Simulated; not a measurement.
# Pb3, r2SCAN with spin-orbit coupling: a self-consistent calculation at fixed positions

Program: an electronic-structure code (development build), plane waves with its own PAW datasets. The cell is a crystal's, with a point defect. It was generated, and needn't be a real material.

## Input

Lengths are in Å, energies in eV and positions fractional. Keys for the starting density, mixing and convergence are left out.

```yaml
crystal:
  lattice:
    - [4.754733, 0.079315, -0.006841]
    - [0.079315, 4.95979, -0.070029]
    - [-0.006841, -0.070029, 4.692538]
  atoms:
    - { symbol: Pb, position: [0.978316, 0.43441, 0.5468] }
    - { symbol: Pb, position: [0.542093, 0.015305, 0.526601] }
    - { symbol: Pb, position: [0.506421, 0.488647, 0.013848] }
kpoints:
  mp_grid: { grid: [4, 4, 4], shift: [0.0, 0.5, 0.5] }
magnetization:
  noncollinear: true
  spin_orbit: true
scf:
  occupations: { method: fermi_dirac, width: 0.0163 }
hamiltonian:
  pseudopotentials: { kind: paw_fr }
  xc: r2scan
basis:
  ecutwfc: 500
```

## Result

- Free energy: -35662.0257 eV per cell, -11887.3419 eV per atom (its zero depends on the PAW datasets)
- Energy extrapolated to zero smearing: -35662.0250 eV per cell
- Valence electrons: 42
- k-points at the start of the run: 32
- Spin: spinor wavefunctions, with every site's spin moment under 0.01 μB

Electrons near each atom are the smooth valence density's integral over a sphere (radii in Å: Pb 1.40). The spheres may overlap, only waves up to 11 Å⁻¹ are summed, and the values aren't ionic charges.

| Atom | Electrons |
|---|---|
| Pb 1 | 12.05 |
| Pb 2 | 12.02 |
| Pb 3 | 12.01 |

Long-wave Fourier components of the smooth valence density, as its integral over the cell times exp(-iG·r), in electrons:

| h k l | d, Å | Re | Im |
|---|---|---|---|
| 0 1 0 | 4.956 | -9.91 | -6.13 |
| 1 0 0 | 4.753 | -10.3 | 4.61 |
| 0 0 1 | 4.691 | -9.96 | 3.88 |
| 1 1 0 | 3.488 | -6.78 | -1.18 |
| 0 1 -1 | 3.457 | -10.5 | 3.61 |
| 1 -1 0 | 3.376 | -8.00 | 2.74 |
| 0 1 1 | 3.359 | -8.09 | 3.29 |
| 1 0 -1 | 3.342 | -7.55 | -4.65 |
| 1 0 1 | 3.335 | -8.87 | -1.11 |
| 1 1 -1 | 2.829 | 18.5 | 4.72 |
| 1 1 1 | 2.770 | 19.4 | -2.11 |
| 1 -1 1 | 2.764 | 18.9 | -7.29 |
| 1 -1 -1 | 2.717 | 20.1 | -0.04 |
| 0 2 0 | 2.478 | 15.8 | 4.09 |

This state isn't known to be the ground state.
